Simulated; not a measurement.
# Gd4Ir8, r2SCAN: a self-consistent calculation at fixed positions

Program: an electronic-structure code (development build), plane waves with its own PAW datasets. The cell is disordered. It was generated, and needn't be a real material.

## Input

Lengths are in Å, energies in eV and positions fractional. Keys for the starting density, mixing and convergence are left out.

```yaml
crystal:
  lattice:
    - [6.209421, -0.771087, 0.186809]
    - [-0.255563, 5.895547, -0.508198]
    - [-0.581327, -0.534081, 6.063518]
  atoms:
    - { symbol: Gd, position: [0.415874, 0.770844, 0.450293] }
    - { symbol: Gd, position: [0.850265, 0.745585, 0.683682] }
    - { symbol: Gd, position: [0.726967, 0.219887, 0.453543] }
    - { symbol: Gd, position: [0.057118, 0.422267, 0.170997] }
    - { symbol: Ir, position: [0.540704, 0.345636, 0.838608] }
    - { symbol: Ir, position: [0.255846, 0.005958, 0.81163] }
    - { symbol: Ir, position: [0.350088, 0.666948, 0.941488] }
    - { symbol: Ir, position: [0.289757, 0.190746, 0.421668] }
    - { symbol: Ir, position: [0.095442, 0.881433, 0.135287] }
    - { symbol: Ir, position: [0.717755, 0.06859, 5.2e-05] }
    - { symbol: Ir, position: [0.717124, 0.690018, 0.107683] }
    - { symbol: Ir, position: [0.097624, 0.33416, 0.729972] }
kpoints:
  mp_grid: { grid: [3, 3, 3], shift: [0.5, 0.0, 0.0] }
magnetization:
  spin_polarized: false
scf:
  occupations: { method: fermi_dirac, width: 0.0432 }
  lower_state_search: standard
hamiltonian:
  pseudopotentials: { kind: paw }
  xc: r2scan
basis:
  ecutwfc: 500
```

## Result

- Free energy: -132940.6140 eV per cell, -11078.3845 eV per atom (its zero depends on the PAW datasets)
- Energy extrapolated to zero smearing: -132940.5608 eV per cell
- Valence electrons: 208
- k-points at the start of the run: 14
- Spin: not polarised

Electrons near each atom are the smooth valence density's integral over a sphere (radii in Å: Gd 1.40, Ir 1.40). The spheres may overlap, only waves up to 11 Å⁻¹ are summed, and the values aren't ionic charges.

| Atom | Electrons |
|---|---|
| Gd 1 | 16.14 |
| Gd 2 | 16.10 |
| Gd 3 | 16.23 |
| Gd 4 | 16.30 |
| Ir 5 | 16.49 |
| Ir 6 | 16.58 |
| Ir 7 | 16.67 |
| Ir 8 | 16.36 |
| Ir 9 | 16.53 |
| Ir 10 | 16.28 |
| Ir 11 | 16.49 |
| Ir 12 | 16.43 |

Long-wave Fourier components of the smooth valence density, as its integral over the cell times exp(-iG·r), in electrons:

| h k l | d, Å | Re | Im |
|---|---|---|---|
| 1 0 0 | 6.149 | -0.89 | -10.8 |
| 0 0 1 | 6.006 | 20.1 | 10.2 |
| 0 1 0 | 5.744 | 6.63 | -0.67 |
| 1 -1 0 | 4.633 | -1.33 | 0.72 |
| 0 1 -1 | 4.583 | -11.4 | 19.2 |
| 1 0 -1 | 4.491 | 1.23 | 12.1 |
| 1 0 1 | 4.126 | 10.0 | -3.64 |
| 1 1 0 | 3.865 | -4.15 | -7.10 |
| 1 -1 1 | 3.822 | 14.1 | 13.5 |
| 0 1 1 | 3.822 | 3.58 | 16.3 |
| 1 1 -1 | 3.543 | 15.7 | 11.0 |
| 1 -1 -1 | 3.532 | -5.69 | -7.99 |
| 2 0 0 | 3.074 | -25.2 | -7.37 |
| 1 1 1 | 3.020 | 6.94 | 9.68 |

This state isn't known to be the ground state.
